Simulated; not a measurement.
# N2O2C3H10, r2SCAN: a self-consistent calculation at fixed positions

Program: an electronic-structure code (development build), plane waves with its own PAW datasets. The system is an isolated atom, molecule or cluster in a periodic box.

## Input

Lengths are in Å, energies in eV and positions fractional. Keys for the starting density, mixing and convergence are left out.

```yaml
crystal:
  lattice:
    - [12.683272, 0.0, 0.0]
    - [0.0, 14.663584, 0.0]
    - [0.0, 0.0, 12.295914]
  atoms:
    - { symbol: "N", position: [0.454040635, 0.503527635, 0.45577142] }
    - { symbol: O, position: [0.549681252, 0.508897507, 0.40959276] }
    - { symbol: C, position: [0.579727304, 0.597951295, 0.407252708] }
    - { symbol: "N", position: [0.618017877, 0.621900556, 0.521274394] }
    - { symbol: O, position: [0.533615017, 0.635110572, 0.579959073] }
    - { symbol: C, position: [0.423454793, 0.406575645, 0.468219792] }
    - { symbol: C, position: [0.493316523, 0.370961953, 0.562153432] }
    - { symbol: H, position: [0.397319781, 0.526860229, 0.393699568] }
    - { symbol: H, position: [0.646578221, 0.60727155, 0.356516252] }
    - { symbol: H, position: [0.525178929, 0.644365841, 0.388431977] }
    - { symbol: H, position: [0.654372049, 0.565464257, 0.546976399] }
    - { symbol: H, position: [0.505984366, 0.701048993, 0.563922239] }
    - { symbol: H, position: [0.441804916, 0.366842321, 0.400267046] }
    - { symbol: H, position: [0.345627951, 0.397218193, 0.479693944] }
    - { symbol: H, position: [0.494485406, 0.298951007, 0.560178193] }
    - { symbol: H, position: [0.44336977, 0.388692309, 0.643483748] }
    - { symbol: H, position: [0.561834291, 0.399141035, 0.565477562] }
kpoints:
  mp_grid: { grid: [1, 1, 1], shift: [0.0, 0.0, 0.0] }
magnetization:
  spin_polarized: false
scf:
  occupations: { method: fixed }
  lower_state_search: "off"
hamiltonian:
  pseudopotentials: { kind: paw }
  xc: r2scan
basis:
  ecutwfc: 500
```

## Result

- Free energy: -2815.8249 eV per cell, -165.6368 eV per atom (its zero depends on the PAW datasets)
- Valence electrons: 44
- k-points at the start of the run: 1
- Spin: not polarised

Electrons near each atom are the smooth valence density's integral over a sphere (radii in Å: N 1.02, O 0.95, C 1.06, H 0.66). The spheres may overlap, only waves up to 11 Å⁻¹ are summed, and the values aren't ionic charges.

| Atom | Electrons |
|---|---|
| N 1 | 5.60 |
| O 2 | 6.15 |
| C 3 | 5.09 |
| N 4 | 5.77 |
| O 5 | 6.07 |
| C 6 | 4.84 |
| C 7 | 4.68 |
| H 8 | 0.85 |
| H 9 | 0.93 |
| H 10 | 1.02 |
| H 11 | 1.01 |
| H 12 | 0.88 |
| H 13 | 0.96 |
| H 14 | 1.00 |
| H 15 | 0.93 |
| H 16 | 0.76 |
| H 17 | 1.06 |

Long-wave Fourier components of the smooth valence density, as its integral over the cell times exp(-iG·r), in electrons:

| h k l | d, Å | Re | Im |
|---|---|---|---|
| 0 1 0 | 14.664 | -34.3 | 4.96 |
| 1 0 0 | 12.683 | -38.5 | 4.99 |
| 0 0 1 | 12.296 | -38.3 | -2.79 |
| 1 1 0 | 9.593 | 22.9 | -7.22 |
| 1 -1 0 | 9.593 | 36.9 | 0.22 |
| 0 1 1 | 9.422 | 30.3 | -0.12 |
| 0 1 -1 | 9.422 | 29.3 | -8.10 |
| 1 0 1 | 8.828 | 33.7 | -2.02 |
| 1 0 -1 | 8.828 | 33.2 | -6.25 |
| 1 1 1 | 7.563 | -20.6 | 2.88 |
| 1 1 -1 | 7.563 | -19.1 | 8.85 |
| 1 -1 1 | 7.563 | -32.1 | -3.92 |
| 1 -1 -1 | 7.563 | -32.2 | 3.49 |
| 0 2 0 | 7.332 | 12.8 | -6.77 |

This state isn't known to be the ground state.
